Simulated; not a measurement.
# Pr2Al2Fe2, PBE: a self-consistent calculation at fixed positions

Program: an electronic-structure code (development build), plane waves with its own PAW datasets. The cell is a known structure type with other elements put in, then strained and with its atoms displaced. It was generated, and needn't be a real material.

## Input

Lengths are in Å, energies in eV and positions fractional. Keys for the starting density, mixing and convergence are left out.

```yaml
crystal:
  lattice:
    - [-0.015555, 4.098341, 0.106001]
    - [4.004241, -0.015555, 0.020352]
    - [1.959315, 1.858955, -6.793694]
  atoms:
    - { symbol: Pr, position: [0.617689, 0.565018, 0.842981] }
    - { symbol: Pr, position: [0.342044, 0.826698, 0.342241] }
    - { symbol: Al, position: [0.155178, 0.193264, 0.654887] }
    - { symbol: Al, position: [0.894848, 0.412183, 0.154921] }
    - { symbol: Fe, position: [0.973305, 0.015366, 0.004918] }
    - { symbol: Fe, position: [0.736104, 0.242843, 0.520073] }
kpoints:
  mp_grid: { grid: [5, 5, 3], shift: [0.5, 0.0, 0.0] }
magnetization:
  spin_polarized: false
scf:
  occupations: { method: fermi_dirac }
  lower_state_search: "off"
hamiltonian:
  pseudopotentials: { kind: paw }
  xc: pbe
basis:
  ecutwfc: 420
```

## Result

- Free energy: -23903.6095 eV per cell, -3983.9349 eV per atom (its zero depends on the PAW datasets)
- Energy extrapolated to zero smearing: -23903.2459 eV per cell
- Valence electrons: 64
- k-points at the start of the run: 38
- Spin: not polarised

Electrons near each atom are the smooth valence density's integral over a sphere (radii in Å: Pr 1.40, Al 1.40, Fe 1.40). The spheres may overlap, only waves up to 11 Å⁻¹ are summed, and the values aren't ionic charges.

| Atom | Electrons |
|---|---|
| Pr 1 | 10.56 |
| Pr 2 | 10.50 |
| Al 3 | 2.69 |
| Al 4 | 2.67 |
| Fe 5 | 15.97 |
| Fe 6 | 15.91 |

Long-wave Fourier components of the smooth valence density, as its integral over the cell times exp(-iG·r), in electrons:

| h k l | d, Å | Re | Im |
|---|---|---|---|
| 0 0 1 | 6.850 | 0.16 | 1.40 |
| 1 0 0 | 3.980 | 3.51 | 13.9 |
| 1 0 1 | 3.867 | 3.53 | -5.34 |
| 0 1 0 | 3.854 | 9.49 | -6.30 |
| 0 1 1 | 3.832 | 10.9 | 1.97 |
| 0 0 2 | 3.425 | 18.4 | 6.72 |
| 1 0 -1 | 3.131 | 20.2 | -2.60 |
| 0 1 -1 | 3.026 | 2.34 | 15.2 |
| 0 1 2 | 2.995 | 2.69 | -17.8 |
| 1 0 2 | 2.972 | 16.6 | 5.76 |
| 1 -1 0 | 2.874 | -0.65 | 1.35 |
| 1 1 1 | 2.851 | -0.04 | -0.21 |
| 1 -1 -1 | 2.679 | 23.7 | -4.18 |
| 1 1 0 | 2.674 | 25.0 | -6.63 |

This state isn't known to be the ground state.
